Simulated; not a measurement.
# DyMo6Se8, a composed functional: a self-consistent calculation at fixed positions

Program: an electronic-structure code (development build), plane waves with its own PAW datasets. The cell is a known structure type with other elements put in, at an estimated volume. It was generated, and needn't be a real material.

## Input

Lengths are in Å, energies in eV and positions fractional. Keys for the starting density, mixing and convergence are left out.

```yaml
crystal:
  lattice:
    - [4.723349, 2.727024, 3.9219]
    - [-4.723349, 2.727024, 3.9219]
    - [0.0, -5.454058, 3.9219]
  atoms:
    - { symbol: Dy, position: [0.0, 0.0, 0.0] }
    - { symbol: Mo, position: [0.42039, 0.22306, 0.56021] }
    - { symbol: Mo, position: [0.56021, 0.42039, 0.22306] }
    - { symbol: Mo, position: [0.22306, 0.56021, 0.42039] }
    - { symbol: Mo, position: [0.57961, 0.77694, 0.43979] }
    - { symbol: Mo, position: [0.43979, 0.57961, 0.77694] }
    - { symbol: Mo, position: [0.77694, 0.43979, 0.57961] }
    - { symbol: Se, position: [0.1274, 0.3688, 0.7536] }
    - { symbol: Se, position: [0.7536, 0.1274, 0.3688] }
    - { symbol: Se, position: [0.3688, 0.7536, 0.1274] }
    - { symbol: Se, position: [0.8726, 0.6312, 0.2464] }
    - { symbol: Se, position: [0.2464, 0.8726, 0.6312] }
    - { symbol: Se, position: [0.6312, 0.2464, 0.8726] }
    - { symbol: Se, position: [0.2377, 0.2377, 0.2377] }
    - { symbol: Se, position: [0.7623, 0.7623, 0.7623] }
kpoints:
  mp_grid: { grid: [3, 3, 3], shift: [0.5, 0.5, 0.5] }
magnetization:
  spin_polarized: false
scf:
  occupations: { method: fermi_dirac }
hamiltonian:
  pseudopotentials: { kind: paw }
  xc: { exchange: r2scan, correlation: pbesol }
basis:
  ecutwfc: 500
```

## Result

- Free energy: -84359.0289 eV per cell, -5623.9353 eV per atom (its zero depends on the PAW datasets)
- Energy extrapolated to zero smearing: -84358.7990 eV per cell
- Valence electrons: 232
- k-points at the start of the run: 14 (the crystal's symmetry wasn't imposed)
- Spin: not polarised

Electrons near each atom are the smooth valence density's integral over a sphere (radii in Å: Dy 1.40, Mo 1.40, Se 1.40). The spheres may overlap, only waves up to 11 Å⁻¹ are summed, and the values aren't ionic charges.

| Atom | Electrons |
|---|---|
| Dy 1 | 17.75 |
| Mo 2 | 12.82 |
| Mo 3 | 12.82 |
| Mo 4 | 12.82 |
| Mo 5 | 12.82 |
| Mo 6 | 12.82 |
| Mo 7 | 12.82 |
| Se 8 | 15.31 |
| Se 9 | 15.31 |
| Se 10 | 15.31 |
| Se 11 | 15.31 |
| Se 12 | 15.31 |
| Se 13 | 15.31 |
| Se 14 | 15.40 |
| Se 15 | 15.40 |

Long-wave Fourier components of the smooth valence density, as its integral over the cell times exp(-iG·r), in electrons:

| h k l | d, Å | Re | Im |
|---|---|---|---|
| 0 0 1 | 6.717 | -19.0 | 0.00 |
| 1 0 0 | 6.717 | -19.0 | 0.00 |
| 0 1 0 | 6.717 | -19.0 | 0.00 |
| 0 1 1 | 4.776 | 14.1 | 0.00 |
| 1 0 1 | 4.776 | 14.1 | 0.00 |
| 1 1 0 | 4.776 | 14.1 | 0.00 |
| 1 0 -1 | 4.723 | 15.0 | 0.00 |
| 0 1 -1 | 4.723 | 15.0 | 0.00 |
| 1 -1 0 | 4.723 | 15.0 | 0.00 |
| 1 1 1 | 3.922 | 25.2 | 0.00 |
| 1 -1 1 | 3.864 | 20.1 | 0.00 |
| 1 -1 -1 | 3.864 | 20.1 | 0.00 |
| 1 1 -1 | 3.864 | 20.1 | 0.00 |
| 0 0 2 | 3.358 | -29.8 | 0.00 |

This state isn't known to be the ground state.
